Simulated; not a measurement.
# Co6W2, r2SCAN with spin-orbit coupling: a self-consistent calculation at fixed positions

Program: an electronic-structure code (development build), plane waves with its own PAW datasets. The cell is a known structure type with other elements put in, at an estimated volume. It was generated, and needn't be a real material.

## Input

Lengths are in Å, energies in eV and positions fractional. Keys for the starting density, mixing and convergence are left out.

```yaml
crystal:
  lattice:
    - [5.080669, 0.0, 0.0]
    - [0.0, 4.241918, 0.0]
    - [0.0, 0.0, 4.462642]
  atoms:
    - { symbol: Co, position: [0.25, 0.0, 0.157] }
    - { symbol: Co, position: [0.75, 0.0, 0.157] }
    - { symbol: Co, position: [0.75, 0.5, 0.843] }
    - { symbol: Co, position: [0.25, 0.5, 0.843] }
    - { symbol: Co, position: [0.0, 0.5, 0.343] }
    - { symbol: Co, position: [0.5, 0.0, 0.657] }
    - { symbol: W, position: [0.0, 0.0, 0.657] }
    - { symbol: W, position: [0.5, 0.5, 0.343] }
kpoints:
  mp_grid: { grid: [4, 4, 4], shift: [0.0, 0.5, 0.5] }
magnetization:
  noncollinear: true
  spin_orbit: true
scf:
  occupations: { method: fermi_dirac, width: 0.051 }
hamiltonian:
  pseudopotentials: { kind: paw_fr }
  xc: r2scan
basis:
  ecutwfc: 500
```

## Result

- Free energy: -51525.2887 eV per cell, -6440.6611 eV per atom (its zero depends on the PAW datasets)
- Energy extrapolated to zero smearing: -51525.2363 eV per cell
- Valence electrons: 130
- k-points at the start of the run: 12
- Spin: spinor wavefunctions, with every site's spin moment under 0.01 μB

Electrons near each atom are the smooth valence density's integral over a sphere (radii in Å: Co 1.39, W 1.40). The spheres may overlap, only waves up to 11 Å⁻¹ are summed, and the values aren't ionic charges.

| Atom | Electrons |
|---|---|
| Co 1 | 17.12 |
| Co 2 | 17.12 |
| Co 3 | 17.12 |
| Co 4 | 17.12 |
| Co 5 | 17.18 |
| Co 6 | 17.18 |
| W 7 | 12.68 |
| W 8 | 12.68 |

Long-wave Fourier components of the smooth valence density, as the integral over the cell of the density times exp(-iG·r), in electrons:

| h k l | d, Å | Re | Im |
|---|---|---|---|
| 0 0 1 | 4.463 | 4.94 | 0.00 |
| 1 0 1 | 3.353 | 0.00 | -8.48 |
| 1 0 -1 | 3.353 | 0.00 | 8.48 |
| 1 1 0 | 3.256 | -10.3 | 0.00 |
| 1 -1 0 | 3.256 | -10.3 | 0.00 |
| 0 1 1 | 3.075 | 0.00 | -8.84 |
| 0 1 -1 | 3.075 | 0.00 | 8.84 |
| 1 1 1 | 2.630 | 6.16 | 0.00 |
| 1 1 -1 | 2.630 | 6.16 | 0.00 |
| 1 -1 1 | 2.630 | 6.16 | 0.00 |
| 1 -1 -1 | 2.630 | 6.16 | 0.00 |
| 2 0 0 | 2.540 | -11.1 | 0.00 |
| 0 0 2 | 2.231 | -28.2 | 0.00 |
| 2 0 1 | 2.208 | -39.4 | 0.00 |

A later search on this cell and these settings reached a state 92 meV per atom lower, so the state above isn't the ground state.
